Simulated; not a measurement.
# F12Yb4, PBE: a self-consistent calculation at fixed positions

Program: an electronic-structure code (development build), plane waves with its own PAW datasets. The cell matches entry 1532778 of the Crystallography Open Database, at 1.035 times its volume per atom.

## Input

Lengths are in Å, energies in eV and positions fractional. Keys for the starting density, mixing and convergence are left out.

```yaml
crystal:
  lattice:
    - [6.289377, 0.0, 0.0]
    - [0.0, 6.862885, 0.0]
    - [0.0, 0.0, 4.481864]
  atoms:
    - { symbol: F, position: [0.0269, 0.25, 0.901] }
    - { symbol: F, position: [0.4731, 0.75, 0.401] }
    - { symbol: F, position: [0.5269, 0.25, 0.599] }
    - { symbol: F, position: [0.9731, 0.75, 0.099] }
    - { symbol: F, position: [0.1646, 0.0633, 0.3675] }
    - { symbol: F, position: [0.3354, 0.9367, 0.8675] }
    - { symbol: F, position: [0.6646, 0.4367, 0.1325] }
    - { symbol: F, position: [0.8354, 0.5633, 0.6325] }
    - { symbol: F, position: [0.8354, 0.9367, 0.6325] }
    - { symbol: F, position: [0.6646, 0.0633, 0.1325] }
    - { symbol: F, position: [0.3354, 0.5633, 0.8675] }
    - { symbol: F, position: [0.1646, 0.4367, 0.3675] }
    - { symbol: Yb, position: [0.36724, 0.25, 0.05376] }
    - { symbol: Yb, position: [0.13276, 0.75, 0.55376] }
    - { symbol: Yb, position: [0.86724, 0.25, 0.44624] }
    - { symbol: Yb, position: [0.63276, 0.75, 0.94624] }
kpoints:
  mp_grid: { grid: [3, 3, 4], shift: [0.5, 0.0, 0.0] }
magnetization:
  spin_polarized: false
scf:
  occupations: { method: fermi_dirac }
  lower_state_search: "off"
hamiltonian:
  pseudopotentials: { kind: paw }
  xc: pbe
basis:
  ecutwfc: 420
```

## Result

- Free energy: -64904.3952 eV per cell, -4056.5247 eV per atom (its zero depends on the PAW datasets)
- Energy extrapolated to zero smearing: -64903.7438 eV per cell
- Valence electrons: 180
- k-points at the start of the run: 12
- Spin: not polarised

Electrons near each atom are the smooth valence density's integral over a sphere (radii in Å: F 0.96, Yb 1.40). The spheres may overlap, only waves up to 11 Å⁻¹ are summed, and the values aren't ionic charges.

| Atom | Electrons |
|---|---|
| F 1 | 6.73 |
| F 2 | 6.73 |
| F 3 | 6.73 |
| F 4 | 6.73 |
| F 5 | 6.75 |
| F 6 | 6.75 |
| F 7 | 6.75 |
| F 8 | 6.75 |
| F 9 | 6.75 |
| F 10 | 6.75 |
| F 11 | 6.75 |
| F 12 | 6.75 |
| Yb 13 | 21.90 |
| Yb 14 | 21.90 |
| Yb 15 | 21.90 |
| Yb 16 | 21.90 |

Long-wave Fourier components of the smooth valence density, as its integral over the cell times exp(-iG·r), in electrons:

| h k l | d, Å | Re | Im |
|---|---|---|---|
| 0 1 1 | 3.752 | -23.8 | 0.00 |
| 0 1 -1 | 3.752 | 23.8 | 0.00 |
| 1 0 1 | 3.650 | -42.7 | 0.00 |
| 1 0 -1 | 3.650 | -42.7 | 0.00 |
| 0 2 0 | 3.431 | -60.4 | 0.00 |
| 1 1 1 | 3.223 | -40.2 | 0.00 |
| 1 1 -1 | 3.223 | -40.2 | 0.00 |
| 1 -1 1 | 3.223 | 40.2 | 0.00 |
| 1 -1 -1 | 3.223 | 40.2 | 0.00 |
| 2 0 0 | 3.145 | -6.66 | 0.00 |
| 2 1 0 | 2.859 | 41.1 | 0.00 |
| 2 -1 0 | 2.859 | -41.1 | 0.00 |
| 2 0 1 | 2.574 | -2.82 | 0.00 |
| 2 0 -1 | 2.574 | 2.82 | 0.00 |

This state isn't known to be the ground state.
